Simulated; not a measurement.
# Ag2WO8, a composed functional: a self-consistent calculation at fixed positions

Program: an electronic-structure code (development build), plane waves with its own PAW datasets. The cell is a crystal's, with a point defect. It was generated, and needn't be a real material.

## Input

Lengths are in Å, energies in eV and positions fractional. Keys for the starting density, mixing and convergence are left out.

```yaml
crystal:
  lattice:
    - [4.847735, -0.079478, 0.076382]
    - [-0.094786, 5.779747, -0.136123]
    - [-0.020765, -0.116356, 4.969151]
  atoms:
    - { symbol: Ag, position: [0.492088, 0.698052, 0.252248] }
    - { symbol: Ag, position: [0.487852, 0.316554, 0.733867] }
    - { symbol: W, position: [0.997107, 0.82099, 0.758416] }
    - { symbol: O, position: [0.208481, 0.117414, 0.921858] }
    - { symbol: O, position: [0.798363, 0.106812, 0.55642] }
    - { symbol: O, position: [0.774536, 0.896615, 0.057445] }
    - { symbol: O, position: [0.21832, 0.897719, 0.439733] }
    - { symbol: O, position: [0.235482, 0.39086, 0.402828] }
    - { symbol: O, position: [0.734222, 0.37224, 0.106977] }
    - { symbol: O, position: [0.759527, 0.630845, 0.604431] }
    - { symbol: O, position: [0.252041, 0.602598, 0.899691] }
kpoints:
  mp_grid: { grid: [4, 3, 4], shift: [0.0, 0.0, 0.0] }
magnetization:
  spin_polarized: false
scf:
  occupations: { method: gaussian, width: 0.0151 }
  lower_state_search: "off"
hamiltonian:
  pseudopotentials: { kind: paw }
  xc: { exchange: { pbe: 0.7, b88: 0.3 }, correlation: pbesol }
total_charge: 2
basis:
  ecutwfc: 420
```

## Result

- Free energy: -30167.0196 eV per cell, -2742.4563 eV per atom (its zero depends on the PAW datasets)
- Energy extrapolated to zero smearing: -30167.0185 eV per cell
- Valence electrons: 98
- k-points at the start of the run: 26
- Spin: not polarised

Electrons near each atom are the smooth valence density's integral over a sphere (radii in Å: Ag 1.40, W 1.40, O 0.95). The spheres may overlap, only waves up to 11 Å⁻¹ are summed, and the values aren't ionic charges.

| Atom | Electrons |
|---|---|
| Ag 1 | 17.98 |
| Ag 2 | 17.91 |
| W 3 | 13.26 |
| O 4 | 5.35 |
| O 5 | 5.25 |
| O 6 | 5.54 |
| O 7 | 5.49 |
| O 8 | 5.15 |
| O 9 | 5.12 |
| O 10 | 5.71 |
| O 11 | 5.52 |

Long-wave Fourier components of the smooth valence density, as its integral over the cell times exp(-iG·r), in electrons:

| h k l | d, Å | Re | Im |
|---|---|---|---|
| 0 1 0 | 5.773 | -6.20 | 9.99 |
| 0 0 1 | 4.965 | -1.62 | 10.7 |
| 1 0 0 | 4.846 | -16.0 | -1.82 |
| 0 1 -1 | 3.854 | -15.0 | -1.83 |
| 1 -1 0 | 3.773 | 18.3 | -5.00 |
| 0 1 1 | 3.680 | 15.4 | 3.34 |
| 1 1 0 | 3.653 | 15.9 | 8.51 |
| 1 0 1 | 3.486 | 1.40 | 9.32 |
| 1 0 -1 | 3.450 | -0.26 | -8.36 |
| 1 -1 1 | 3.061 | 28.9 | 8.43 |
| 1 1 -1 | 2.973 | 27.8 | -1.00 |
| 1 -1 -1 | 2.950 | -27.5 | -5.69 |
| 1 1 1 | 2.913 | -28.3 | 1.81 |
| 0 2 0 | 2.886 | -16.7 | 6.65 |

This state isn't known to be the ground state.
